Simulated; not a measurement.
# O3TiCa, r2SCAN: a self-consistent calculation at fixed positions

Program: an electronic-structure code (development build), plane waves with its own PAW datasets. The cell is a known structure type with other elements put in, at an estimated volume. It was generated, and needn't be a real material.

## Input

Lengths are in Å, energies in eV and positions fractional. Keys for the starting density, mixing and convergence are left out.

```yaml
crystal:
  lattice:
    - [3.91986992, 0.0, 0.0]
    - [0.0, 3.91986992, 0.0]
    - [0.0, 0.0, 3.91986992]
  atoms:
    - { symbol: O, position: [0.5, 0.5, 0.0] }
    - { symbol: O, position: [0.0, 0.5, 0.5] }
    - { symbol: O, position: [0.5, 0.0, 0.5] }
    - { symbol: Ti, position: [0.5, 0.5, 0.5] }
    - { symbol: Ca, position: [0.0, 0.0, 0.0] }
kpoints:
  mp_grid: { grid: [5, 5, 5], shift: [0.0, 0.0, 0.0] }
magnetization:
  spin_polarized: false
scf:
  occupations: { method: fermi_dirac, width: 0.0523 }
  lower_state_search: "off"
hamiltonian:
  pseudopotentials: { kind: paw }
  xc: r2scan
basis:
  ecutwfc: 500
```

## Result

- Free energy: -6040.8198 eV per cell, -1208.1640 eV per atom (its zero depends on the PAW datasets)
- Energy extrapolated to zero smearing: -6040.8198 eV per cell
- Valence electrons: 40
- k-points at the start of the run: 10
- Spin: not polarised

Electrons near each atom are the smooth valence density's integral over a sphere (radii in Å: O 0.95, Ti 1.40, Ca 1.40). The spheres may overlap, only waves up to 11 Å⁻¹ are summed, and the values aren't ionic charges.

| Atom | Electrons |
|---|---|
| O 1 | 5.75 |
| O 2 | 5.75 |
| O 3 | 5.75 |
| Ti 4 | 11.93 |
| Ca 5 | 8.29 |

Long-wave Fourier components of the smooth valence density, as its integral over the cell times exp(-iG·r), in electrons:

| h k l | d, Å | Re | Im |
|---|---|---|---|
| 0 0 1 | 3.920 | -6.95 | 0.00 |
| 0 1 0 | 3.920 | -6.95 | 0.00 |
| 1 0 0 | 3.920 | -6.95 | 0.00 |
| 0 1 1 | 2.772 | 7.56 | 0.00 |
| 0 1 -1 | 2.772 | 7.56 | 0.00 |
| 1 0 1 | 2.772 | 7.56 | 0.00 |
| 1 0 -1 | 2.772 | 7.56 | 0.00 |
| 1 1 0 | 2.772 | 7.56 | 0.00 |
| 1 -1 0 | 2.772 | 7.56 | 0.00 |
| 1 1 1 | 2.263 | 9.42 | 0.00 |
| 1 1 -1 | 2.263 | 9.42 | 0.00 |
| 1 -1 1 | 2.263 | 9.42 | 0.00 |
| 1 -1 -1 | 2.263 | 9.42 | 0.00 |
| 0 0 2 | 1.960 | 17.0 | 0.00 |

This state isn't known to be the ground state.
